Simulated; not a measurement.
# Cu6S5, a composed functional +U: a self-consistent calculation at fixed positions

Program: an electronic-structure code (development build), plane waves with its own PAW datasets. The cell is a crystal's, with a point defect. It was generated, and needn't be a real material.

## Input

Lengths are in Å, energies in eV and positions fractional. Keys for the starting density, mixing and convergence are left out.

```yaml
crystal:
  lattice:
    - [1.870262, 3.139596, 0.070121]
    - [-1.945016, 3.182755, -0.035596]
    - [0.45562, 0.085907, 16.118746]
  atoms:
    - { symbol: Cu, position: [0.378413, 0.312344, 0.751285] }
    - { symbol: Cu, position: [0.697199, 0.618532, 0.249493] }
    - { symbol: Cu, position: [0.384234, 0.321831, 0.093406] }
    - { symbol: Cu, position: [0.66719, 0.624241, 0.603099] }
    - { symbol: Cu, position: [0.412281, 0.292958, 0.381079] }
    - { symbol: Cu, position: [0.643166, 0.601273, 0.886816] }
    - { symbol: S, position: [0.342977, 0.305639, 0.251243] }
    - { symbol: S, position: [0.673641, 0.660786, 0.741093] }
    - { symbol: S, position: [0.981621, 0.007862, 0.062699] }
    - { symbol: S, position: [0.989528, 0.992833, 0.447722] }
    - { symbol: S, position: [0.982928, 0.977924, 0.939257] }
kpoints:
  mp_grid: { grid: [6, 6, 2], shift: [0.0, 0.5, 0.0] }
magnetization:
  spin_polarized: false
scf:
  occupations: { method: fermi_dirac }
  lower_state_search: "off"
hamiltonian:
  pseudopotentials: { kind: paw }
  xc: { exchange: { pbe: 0.7, b88: 0.3 }, correlation: pbe }
  hubbard:
    projectors: all-electron-ortho-atomic
    sites: [{ species: Cu, l: d, u_eff: 1.07 }]
basis:
  ecutwfc: 420
```

## Result

- Free energy: -44280.7561 eV per cell, -4025.5233 eV per atom (its zero depends on the PAW datasets)
- Energy extrapolated to zero smearing: -44280.6859 eV per cell
- Valence electrons: 144
- k-points at the start of the run: 36
- Spin: not polarised

Electrons near each atom are the smooth valence density's integral over a sphere (radii in Å: Cu 1.40, S 1.32). The spheres may overlap, only waves up to 11 Å⁻¹ are summed, and the values aren't ionic charges.

| Atom | Electrons |
|---|---|
| Cu 1 | 19.04 |
| Cu 2 | 19.02 |
| Cu 3 | 19.01 |
| Cu 4 | 18.09 |
| Cu 5 | 18.75 |
| Cu 6 | 18.72 |
| S 7 | 5.82 |
| S 8 | 5.77 |
| S 9 | 5.90 |
| S 10 | 5.19 |
| S 11 | 5.64 |

Eigenvalues of the Hubbard occupation matrices (for one spin):

- Cu 1 3d: 0.95 0.96 0.97 0.99 0.99
- Cu 2 3d: 0.94 0.95 0.97 0.99 0.99
- Cu 3 3d: 0.96 0.96 0.98 0.99 0.99
- Cu 4 3d: 0.96 0.99 0.99 1.00 1.00
- Cu 5 3d: 0.93 0.96 0.97 0.98 0.99
- Cu 6 3d: 0.96 0.97 0.97 0.99 0.99

Long-wave Fourier components of the smooth valence density, as its integral over the cell times exp(-iG·r), in electrons:

| h k l | d, Å | Re | Im |
|---|---|---|---|
| 0 0 1 | 16.099 | 6.19 | -1.54 |
| 0 0 2 | 8.050 | -19.1 | 4.74 |
| 0 0 3 | 5.366 | 5.91 | -3.71 |
| 0 0 4 | 4.025 | -15.6 | -8.63 |
| 0 1 0 | 3.298 | -44.2 | -12.2 |
| 0 1 -1 | 3.258 | 10.3 | 1.84 |
| 1 0 0 | 3.229 | -50.9 | 11.8 |
| 0 0 5 | 3.220 | -3.21 | -5.18 |
| 0 1 1 | 3.204 | -11.5 | -6.57 |
| 1 0 1 | 3.200 | -5.39 | -6.10 |
| 1 1 0 | 3.160 | -17.7 | 0.61 |
| 1 0 -1 | 3.134 | 7.76 | -1.42 |
| 1 1 1 | 3.108 | 18.4 | 5.22 |
| 0 1 -2 | 3.098 | 14.1 | -0.03 |

This state isn't known to be the ground state.
